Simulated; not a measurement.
# Ti2Ge2Dy2, PBE: a self-consistent calculation at fixed positions

Program: an electronic-structure code (development build), plane waves with its own PAW datasets. The cell is strained, with displaced atoms. It was generated, and needn't be a real material.

## Input

Lengths are in Å, energies in eV and positions fractional. Keys for the starting density, mixing and convergence are left out.

```yaml
crystal:
  lattice:
    - [4.000782, 0.07399, 0.027346]
    - [0.07399, 3.980455, -0.034448]
    - [0.05156, -0.064951, 7.622979]
  atoms:
    - { symbol: Ti, position: [0.741955, 0.258869, 0.011292] }
    - { symbol: Ti, position: [0.260503, 0.805874, 0.010644] }
    - { symbol: Ge, position: [0.254033, 0.211672, 0.245912] }
    - { symbol: Ge, position: [0.719461, 0.715902, 0.763453] }
    - { symbol: Dy, position: [0.284268, 0.259724, 0.661668] }
    - { symbol: Dy, position: [0.717102, 0.779449, 0.362506] }
kpoints:
  mp_grid: { grid: [5, 5, 3], shift: [0.5, 0.0, 0.0] }
magnetization:
  spin_polarized: false
scf:
  occupations: { method: fermi_dirac }
  lower_state_search: "off"
hamiltonian:
  pseudopotentials: { kind: paw }
  xc: pbe
basis:
  ecutwfc: 420
```

## Result

- Free energy: -34795.7247 eV per cell, -5799.2874 eV per atom (its zero depends on the PAW datasets)
- Energy extrapolated to zero smearing: -34794.9362 eV per cell
- Valence electrons: 92
- k-points at the start of the run: 38
- Spin: not polarised

Electrons near each atom are the smooth valence density's integral over a sphere (radii in Å: Ti 1.40, Ge 1.40, Dy 1.40). The spheres may overlap, only waves up to 11 Å⁻¹ are summed, and the values aren't ionic charges.

| Atom | Electrons |
|---|---|
| Ti 1 | 10.98 |
| Ti 2 | 11.03 |
| Ge 3 | 13.30 |
| Ge 4 | 13.23 |
| Dy 5 | 17.99 |
| Dy 6 | 18.00 |

Long-wave Fourier components of the smooth valence density, as its integral over the cell times exp(-iG·r), in electrons:

| h k l | d, Å | Re | Im |
|---|---|---|---|
| 0 0 1 | 7.622 | 1.82 | 0.09 |
| 1 0 0 | 3.998 | -9.82 | -0.18 |
| 0 1 0 | 3.978 | 4.73 | -0.69 |
| 0 0 2 | 3.811 | -13.7 | 0.26 |
| 1 0 1 | 3.561 | 3.57 | -3.17 |
| 0 1 -1 | 3.552 | -0.75 | 6.27 |
| 1 0 -1 | 3.520 | 1.09 | 0.96 |
| 0 1 1 | 3.501 | 2.80 | -9.16 |
| 1 1 0 | 2.874 | -28.7 | -5.63 |
| 1 0 2 | 2.778 | -21.2 | 3.31 |
| 0 1 -2 | 2.776 | 25.9 | 1.05 |
| 1 -1 0 | 2.769 | 27.8 | -2.59 |
| 1 0 -2 | 2.739 | 26.3 | 3.92 |
| 0 1 2 | 2.728 | -22.3 | 5.11 |

This state isn't known to be the ground state.
